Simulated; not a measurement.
# Nb4P4, a composed functional +U: a self-consistent calculation at fixed positions

Program: an electronic-structure code (development build), plane waves with its own PAW datasets. The cell is a slab in vacuum. It was generated, and needn't be a real material.

## Input

Lengths are in Å, energies in eV and positions fractional. Keys for the starting density, mixing and convergence are left out.

```yaml
crystal:
  lattice:
    - [6.295064, 0.0, 0.0]
    - [0.777943, -3.274669, 0.0]
    - [0.0, 0.0, 19.329081]
  atoms:
    - { symbol: Nb, position: [0.018696, 0.016166, 0.022842] }
    - { symbol: Nb, position: [0.16158, 0.936952, 0.188846] }
    - { symbol: Nb, position: [0.66232, 0.230784, 0.171764] }
    - { symbol: Nb, position: [0.506498, 0.275211, 0.000602] }
    - { symbol: P, position: [0.084012, 0.451073, 0.123879] }
    - { symbol: P, position: [0.253945, 0.283246, 0.279205] }
    - { symbol: P, position: [0.577116, 0.735778, 0.07634] }
    - { symbol: P, position: [0.691843, 0.788151, 0.246793] }
kpoints:
  mp_grid: { grid: [3, 6, 1], shift: [0.0, 0.0, 0.0] }
magnetization:
  spin_polarized: false
scf:
  occupations: { method: cold, width: 0.0266 }
  lower_state_search: "off"
hamiltonian:
  pseudopotentials: { kind: paw }
  xc:
    exchange: { pbe: { weight: 1.0, kappa: 0.839, mu: 0.1524 } }
    correlation: lyp
  hubbard:
    projectors: all-electron-ortho-atomic
    sites: [{ species: Nb, l: d, u_eff: 2.33 }]
basis:
  ecutwfc: 420
```

## Result

- Free energy: -20984.2202 eV per cell, -2623.0275 eV per atom (its zero depends on the PAW datasets)
- Energy extrapolated to zero smearing: -20984.2202 eV per cell
- Valence electrons: 72
- k-points at the start of the run: 10
- Spin: not polarised

Electrons near each atom are the smooth valence density's integral over a sphere (radii in Å: Nb 1.40, P 1.39). The spheres may overlap, only waves up to 11 Å⁻¹ are summed, and the values aren't ionic charges.

| Atom | Electrons |
|---|---|
| Nb 1 | 11.05 |
| Nb 2 | 11.98 |
| Nb 3 | 11.79 |
| Nb 4 | 11.41 |
| P 5 | 5.42 |
| P 6 | 4.42 |
| P 7 | 5.11 |
| P 8 | 4.97 |

Eigenvalues of the Hubbard occupation matrices (for one spin):

- Nb 1 4d: 0.21 0.26 0.41 0.52 0.67
- Nb 2 4d: 0.34 0.42 0.44 0.51 0.57
- Nb 3 4d: 0.32 0.40 0.41 0.52 0.60
- Nb 4 4d: 0.21 0.34 0.39 0.57 0.61

Long-wave Fourier components of the smooth valence density, as its integral over the cell times exp(-iG·r), in electrons:

| h k l | d, Å | Re | Im |
|---|---|---|---|
| 0 0 1 | 19.329 | 43.1 | -40.3 |
| 0 0 2 | 9.665 | 2.19 | -28.7 |
| 0 0 3 | 6.443 | -0.38 | 1.20 |
| 1 0 0 | 6.125 | -1.60 | -1.21 |
| 1 0 1 | 5.838 | -2.64 | 0.03 |
| 1 0 -1 | 5.838 | -0.07 | 2.12 |
| 1 0 2 | 5.173 | -0.04 | -0.97 |
| 1 0 -2 | 5.173 | -3.70 | 4.12 |
| 0 0 4 | 4.832 | 16.0 | 8.08 |
| 1 0 3 | 4.439 | -0.95 | -4.34 |
| 1 0 -3 | 4.439 | -4.93 | 0.73 |
| 0 0 5 | 3.866 | 22.9 | -0.66 |
| 1 0 4 | 3.794 | -3.06 | -3.78 |
| 1 0 -4 | 3.794 | -1.34 | -0.21 |

This state isn't known to be the ground state.
